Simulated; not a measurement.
# Li4Ge2Zr, a composed functional: a self-consistent calculation at fixed positions

Program: an electronic-structure code (development build), plane waves with its own PAW datasets. The cell is strained, with displaced atoms. It was generated, and needn't be a real material.

## Input

Lengths are in Å, energies in eV and positions fractional. Keys for the starting density, mixing and convergence are left out.

```yaml
crystal:
  lattice:
    - [4.865078, 0.053263, -0.086661]
    - [-2.386412, 3.934327, -0.010714]
    - [-2.528413, 1.213577, 6.319214]
  atoms:
    - { symbol: Li, position: [0.799611, 0.207947, 0.365308] }
    - { symbol: Li, position: [0.213931, 0.785378, 0.638182] }
    - { symbol: Li, position: [0.931867, 0.075785, 0.78013] }
    - { symbol: Li, position: [0.051178, 0.91171, 0.212059] }
    - { symbol: Ge, position: [0.656781, 0.387848, 0.904775] }
    - { symbol: Ge, position: [0.355389, 0.622655, 0.099469] }
    - { symbol: Zr, position: [0.499946, 0.509121, 0.499982] }
kpoints:
  mp_grid: { grid: [3, 3, 2], shift: [0, 0, 0] }
magnetization:
  spin_polarized: false
scf:
  occupations: { method: fermi_dirac, width: 0.0378 }
hamiltonian:
  pseudopotentials: { kind: paw }
  xc:
    exchange: pbe
    correlation: pbe
    exx: { coeff: 0.441, omega: 0.164 }
basis:
  ecutwfc: 420
```

## Result

The hybrid ran on the mesh above. Its free energy and density were then corrected to a 5×5×3 mesh, by adding the change that a PBE run showed between the two meshes.

- Free energy: -13598.8366 eV per cell, -1942.6909 eV per atom (its zero depends on the PAW datasets)
- Valence electrons: 52
- k-points at the start of the run: 10
- Spin: not polarised

Electrons near each atom are the smooth valence density's integral over a sphere (radii in Å: Li 1.40, Ge 1.40, Zr 1.40). The spheres may overlap, only waves up to 11 Å⁻¹ are summed, and the values aren't ionic charges.

| Atom | Electrons |
|---|---|
| Li 1 | 2.84 |
| Li 2 | 2.83 |
| Li 3 | 2.72 |
| Li 4 | 2.70 |
| Ge 5 | 12.82 |
| Ge 6 | 12.83 |
| Zr 7 | 10.04 |

Long-wave Fourier components of the smooth valence density, as its integral over the cell times exp(-iG·r), in electrons:

| h k l | d, Å | Re | Im |
|---|---|---|---|
| 0 0 1 | 6.289 | 8.39 | -0.21 |
| 1 0 0 | 4.048 | -15.6 | 0.67 |
| 1 -1 -1 | 4.023 | -17.8 | -0.65 |
| 0 1 0 | 3.895 | -19.1 | 1.15 |
| 1 0 -1 | 3.889 | 5.74 | 0.18 |
| 1 -1 0 | 3.741 | 3.81 | 0.69 |
| 0 1 1 | 3.618 | 1.36 | -0.05 |
| 0 0 2 | 3.145 | 8.51 | -0.34 |
| 1 -1 -2 | 3.121 | -11.9 | -0.13 |
| 0 1 -1 | 3.072 | -12.6 | 0.10 |
| 1 0 1 | 3.064 | -11.2 | 0.81 |
| 1 0 -2 | 2.865 | 5.97 | -0.20 |
| 1 -1 1 | 2.755 | 4.60 | -0.79 |
| 0 1 2 | 2.697 | 2.97 | -0.32 |

This state isn't known to be the ground state.
